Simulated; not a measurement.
# In3Li2Ru2, r2SCAN: a self-consistent calculation at fixed positions

Program: an electronic-structure code (development build), plane waves with its own PAW datasets. The cell is a crystal's, with a point defect. It was generated, and needn't be a real material.

## Input

Lengths are in Å, energies in eV and positions fractional. Keys for the starting density, mixing and convergence are left out.

```yaml
crystal:
  lattice:
    - [-3.228762, -0.017097, 3.265127]
    - [3.237007, -0.025822, 3.273372]
    - [-0.008725, 6.473546, -0.042918]
  atoms:
    - { symbol: In, position: [0.980581, 0.461179, 0.302529] }
    - { symbol: In, position: [0.487994, 0.020424, 0.674952] }
    - { symbol: In, position: [0.473762, 0.016645, 0.274887] }
    - { symbol: Li, position: [0.013364, 0.0167, 0.978491] }
    - { symbol: Li, position: [0.469519, 0.466594, 0.48983] }
    - { symbol: Ru, position: [0.079503, 0.045056, 0.500548] }
    - { symbol: Ru, position: [0.489282, 0.542734, 0.046012] }
kpoints:
  mp_grid: { grid: [4, 4, 3], shift: [0.0, 0.0, 0.0] }
magnetization:
  spin_polarized: false
scf:
  occupations: { method: fermi_dirac, width: 0.077 }
  lower_state_search: "off"
hamiltonian:
  pseudopotentials: { kind: paw }
  xc: r2scan
basis:
  ecutwfc: 500
```

## Result

- Free energy: -29022.1445 eV per cell, -4146.0206 eV per atom (its zero depends on the PAW datasets)
- Energy extrapolated to zero smearing: -29022.1027 eV per cell
- Valence electrons: 77
- k-points at the start of the run: 26
- Spin: not polarised

Electrons near each atom are the smooth valence density's integral over a sphere (radii in Å: In 1.40, Li 1.40, Ru 1.40). The spheres may overlap, only waves up to 11 Å⁻¹ are summed, and the values aren't ionic charges.

| Atom | Electrons |
|---|---|
| In 1 | 11.75 |
| In 2 | 11.96 |
| In 3 | 11.91 |
| Li 4 | 2.53 |
| Li 5 | 3.19 |
| Ru 6 | 15.72 |
| Ru 7 | 14.92 |

Long-wave Fourier components of the smooth valence density, as its integral over the cell times exp(-iG·r), in electrons:

| h k l | d, Å | Re | Im |
|---|---|---|---|
| 0 0 1 | 6.473 | -11.2 | -15.7 |
| 0 1 0 | 4.603 | 10.1 | -5.70 |
| 1 0 0 | 4.592 | -11.4 | -8.92 |
| 0 1 -1 | 3.771 | -19.3 | -3.13 |
| 1 0 -1 | 3.758 | -14.5 | 9.12 |
| 1 0 1 | 3.732 | -14.5 | 1.57 |
| 0 1 1 | 3.732 | -21.2 | 18.8 |
| 1 1 0 | 3.269 | -2.61 | -12.1 |
| 0 0 2 | 3.237 | 3.97 | -4.16 |
| 1 -1 0 | 3.233 | 0.06 | -1.67 |
| 1 1 -1 | 2.934 | 12.8 | 0.03 |
| 1 1 1 | 2.903 | 5.22 | 9.20 |
| 1 -1 1 | 2.895 | 7.03 | 10.8 |
| 1 -1 -1 | 2.889 | 4.78 | 0.81 |

This state isn't known to be the ground state.
